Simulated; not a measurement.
# TlRbN3O5, r2SCAN: a self-consistent calculation at fixed positions

Program: an electronic-structure code (development build), plane waves with its own PAW datasets. The cell is a crystal's, with a point defect. It was generated, and needn't be a real material.

## Input

Lengths are in Å, energies in eV and positions fractional. Keys for the starting density, mixing and convergence are left out.

```yaml
crystal:
  lattice:
    - [5.443551, -0.050275, 0.032087]
    - [-0.050275, 5.426046, 0.009796]
    - [0.032087, 0.009796, 5.37649]
  atoms:
    - { symbol: Tl, position: [0.014211, 0.009141, 0.007776] }
    - { symbol: Rb, position: [0.505222, 0.503904, 0.498804] }
    - { symbol: "N", position: [0.995374, 0.502, 0.497975] }
    - { symbol: "N", position: [0.479152, 0.004664, 0.483285] }
    - { symbol: "N", position: [0.502726, 0.514121, 0.99692] }
    - { symbol: O, position: [0.009192, 0.242618, 0.500532] }
    - { symbol: O, position: [0.990568, 0.748722, 0.504828] }
    - { symbol: O, position: [0.490517, 0.993648, 0.751405] }
    - { symbol: O, position: [0.232885, 0.495331, 0.004672] }
    - { symbol: O, position: [0.750341, 0.500075, 0.996839] }
kpoints:
  mp_grid: { grid: [4, 4, 4], shift: [0.5, 0.5, 0.0] }
magnetization:
  spin_polarized: false
scf:
  occupations: { method: methfessel_paxton, width: 0.0337 }
  lower_state_search: "off"
hamiltonian:
  pseudopotentials: { kind: paw }
  xc: r2scan
total_charge: -1
basis:
  ecutwfc: 500
```

## Result

- Free energy: -18708.6817 eV per cell, -1870.8682 eV per atom (its zero depends on the PAW datasets)
- Energy extrapolated to zero smearing: -18708.6816 eV per cell
- Valence electrons: 68
- k-points at the start of the run: 32
- Spin: not polarised

Electrons near each atom are the smooth valence density's integral over a sphere (radii in Å: Tl 1.40, Rb 1.40, N 1.02, O 0.95). The spheres may overlap, only waves up to 11 Å⁻¹ are summed, and the values aren't ionic charges.

| Atom | Electrons |
|---|---|
| Tl 1 | 11.14 |
| Rb 2 | 7.60 |
| N 3 | 5.30 |
| N 4 | 4.69 |
| N 5 | 5.19 |
| O 6 | 5.58 |
| O 7 | 5.69 |
| O 8 | 5.60 |
| O 9 | 5.53 |
| O 10 | 5.69 |

Long-wave Fourier components of the smooth valence density, as its integral over the cell times exp(-iG·r), in electrons:

| h k l | d, Å | Re | Im |
|---|---|---|---|
| 1 0 0 | 5.443 | 5.08 | -1.39 |
| 0 1 0 | 5.425 | -5.86 | -0.02 |
| 0 0 1 | 5.376 | -0.81 | 4.60 |
| 1 -1 0 | 3.878 | 5.64 | -0.84 |
| 1 0 1 | 3.848 | 0.97 | -5.42 |
| 0 1 1 | 3.826 | -0.32 | 3.88 |
| 0 1 -1 | 3.812 | 0.42 | -4.44 |
| 1 1 0 | 3.807 | 3.96 | -3.04 |
| 1 0 -1 | 3.802 | 1.01 | 4.41 |
| 1 -1 1 | 3.154 | 11.9 | -3.50 |
| 1 -1 -1 | 3.137 | 11.2 | 5.19 |
| 1 1 1 | 3.123 | 12.6 | -5.12 |
| 1 1 -1 | 3.091 | 11.7 | 3.47 |
| 2 0 0 | 2.721 | 22.2 | -0.80 |

This state isn't known to be the ground state.
